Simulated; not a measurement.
# Se3Tl3Y3, PBE: a self-consistent calculation at fixed positions

Program: an electronic-structure code (development build), plane waves with its own PAW datasets. The cell is a known structure type with other elements put in, then strained and with its atoms displaced. It was generated, and needn't be a real material.

## Input

Lengths are in Å, energies in eV and positions fractional. Keys for the starting density, mixing and convergence are left out.

```yaml
crystal:
  lattice:
    - [4.114106, 6.880874, 0.304401]
    - [-4.148683, 6.900837, 0.017312]
    - [0.138987, 0.089922, 3.919008]
  atoms:
    - { symbol: Se, position: [0.005446, 0.982945, 0.493222] }
    - { symbol: Tl, position: [0.242619, 0.76068, 0.016315] }
    - { symbol: Tl, position: [0.755253, 0.988888, 0.99851] }
    - { symbol: Tl, position: [0.989635, 0.250602, 0.983759] }
    - { symbol: Se, position: [0.341626, 0.332529, 0.005996] }
    - { symbol: Se, position: [0.676805, 0.650755, 0.978268] }
    - { symbol: "Y", position: [0.58804, 0.401064, 0.50769] }
    - { symbol: "Y", position: [0.408855, 0.996071, 0.4881] }
    - { symbol: "Y", position: [0.013, 0.586185, 0.492015] }
kpoints:
  mp_grid: { grid: [3, 3, 5], shift: [0.5, 0.0, 0.0] }
magnetization:
  spin_polarized: false
scf:
  occupations: { method: fermi_dirac }
  lower_state_search: "off"
hamiltonian:
  pseudopotentials: { kind: paw }
  xc: pbe
basis:
  ecutwfc: 420
```

## Result

- Free energy: -62290.7694 eV per cell, -6921.1966 eV per atom (its zero depends on the PAW datasets)
- Energy extrapolated to zero smearing: -62290.6697 eV per cell
- Valence electrons: 120
- k-points at the start of the run: 23
- Spin: not polarised

Electrons near each atom are the smooth valence density's integral over a sphere (radii in Å: Se 1.40, Tl 1.40, Y 1.40). The spheres may overlap, only waves up to 11 Å⁻¹ are summed, and the values aren't ionic charges.

| Atom | Electrons |
|---|---|
| Se 1 | 15.18 |
| Tl 2 | 11.46 |
| Tl 3 | 11.41 |
| Tl 4 | 11.38 |
| Se 5 | 15.05 |
| Se 6 | 15.02 |
| Y 7 | 8.79 |
| Y 8 | 8.77 |
| Y 9 | 8.79 |

Long-wave Fourier components of the smooth valence density, as its integral over the cell times exp(-iG·r), in electrons:

| h k l | d, Å | Re | Im |
|---|---|---|---|
| 0 1 0 | 7.098 | 4.61 | 1.12 |
| 1 0 0 | 7.053 | 6.00 | 0.17 |
| 1 1 0 | 6.885 | 6.74 | 1.74 |
| 1 -1 0 | 4.124 | 19.8 | -0.81 |
| 1 2 0 | 4.023 | 20.4 | 6.03 |
| 2 1 0 | 3.998 | 21.8 | -4.97 |
| 0 0 1 | 3.909 | 18.7 | 0.28 |
| 0 2 0 | 3.549 | 4.69 | 4.46 |
| 1 0 1 | 3.547 | -14.1 | 1.78 |
| 2 0 0 | 3.526 | 3.03 | 0.51 |
| 0 1 -1 | 3.478 | -12.3 | 0.43 |
| 1 1 1 | 3.469 | -8.33 | -2.28 |
| 2 2 0 | 3.443 | 0.32 | 0.70 |
| 0 1 1 | 3.372 | -11.8 | -2.85 |

This state isn't known to be the ground state.
